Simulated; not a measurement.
# Sr2PdF3, BLYP +U with spin-orbit coupling: a self-consistent calculation at fixed positions

Program: an electronic-structure code (development build), plane waves with its own PAW datasets. The cell is a known structure type with other elements put in, then strained and with its atoms displaced. It was generated, and needn't be a real material.

## Input

Lengths are in Å, energies in eV and positions fractional. Keys for the starting density, mixing and convergence are left out.

```yaml
crystal:
  lattice:
    - [-0.040918, 3.733028, 0.053207]
    - [4.198811, -0.045837, -0.003016]
    - [2.083823, 1.747209, -6.549939]
  atoms:
    - { symbol: Sr, position: [0.335864, 0.34206, 0.261321] }
    - { symbol: Sr, position: [0.603566, 0.603751, 0.738972] }
    - { symbol: Pd, position: [0.980116, 0.980565, 0.002392], spin: 1, spin_axis: [0.29383, 0.24636, -0.92356] }
    - { symbol: F, position: [0.993851, 0.549726, 0.0014] }
    - { symbol: F, position: [0.192993, 0.123999, 0.69272] }
    - { symbol: F, position: [0.838788, 0.868542, 0.305363] }
kpoints:
  mp_grid: { grid: [5, 5, 3], shift: [0.5, 0.5, 0.5] }
magnetization:
  noncollinear: true
  spin_orbit: true
scf:
  occupations: { method: cold, width: 0.0419 }
hamiltonian:
  pseudopotentials: { kind: paw_fr }
  xc: blyp
  hubbard:
    projectors: all-electron-ortho-atomic
    sites: [{ species: Pd, l: d, u: 2.96, j: 0.77 }]
basis:
  ecutwfc: 420
```

## Result

- Free energy: -16538.4379 eV per cell, -2756.4063 eV per atom (its zero depends on the PAW datasets)
- Energy extrapolated to zero smearing: -16538.4378 eV per cell
- Valence electrons: 59
- k-points at the start of the run: 75
- Spin: spinor wavefunctions, with every site's spin moment under 0.01 μB

Electrons near each atom are the smooth valence density's integral over a sphere (radii in Å: Sr 1.40, Pd 1.40, F 0.96). The spheres may overlap, only waves up to 11 Å⁻¹ are summed, and the values aren't ionic charges.

| Atom | Electrons |
|---|---|
| Sr 1 | 8.05 |
| Sr 2 | 8.03 |
| Pd 3 | 18.03 |
| F 4 | 6.88 |
| F 5 | 6.71 |
| F 6 | 6.73 |

Eigenvalues of the Hubbard occupation matrices (spin and orbital together):

- Pd 3 4d: 0.89 0.89 0.91 0.91 0.98 0.98 0.99 0.99 0.99 0.99

Long-wave Fourier components of the smooth valence density, as its integral over the cell times exp(-iG·r), in electrons:

| h k l | d, Å | Re | Im |
|---|---|---|---|
| 0 0 1 | 6.573 | 17.3 | -0.33 |
| 0 1 1 | 4.000 | 5.38 | 2.09 |
| 0 1 0 | 3.998 | 8.60 | 2.27 |
| 1 0 0 | 3.617 | 16.9 | -0.07 |
| 1 0 1 | 3.562 | 19.4 | -0.59 |
| 0 0 2 | 3.287 | -0.34 | -0.56 |
| 0 1 2 | 3.033 | 2.86 | 3.61 |
| 0 1 -1 | 3.030 | 3.61 | 4.23 |
| 1 0 -1 | 2.882 | 12.8 | 4.31 |
| 1 -1 0 | 2.820 | 24.8 | -2.78 |
| 1 0 2 | 2.801 | 12.9 | 3.27 |
| 1 1 1 | 2.759 | 23.9 | 6.11 |
| 1 -1 -1 | 2.613 | -1.33 | -0.75 |
| 1 -1 1 | 2.570 | 4.56 | -1.70 |

This state isn't known to be the ground state.
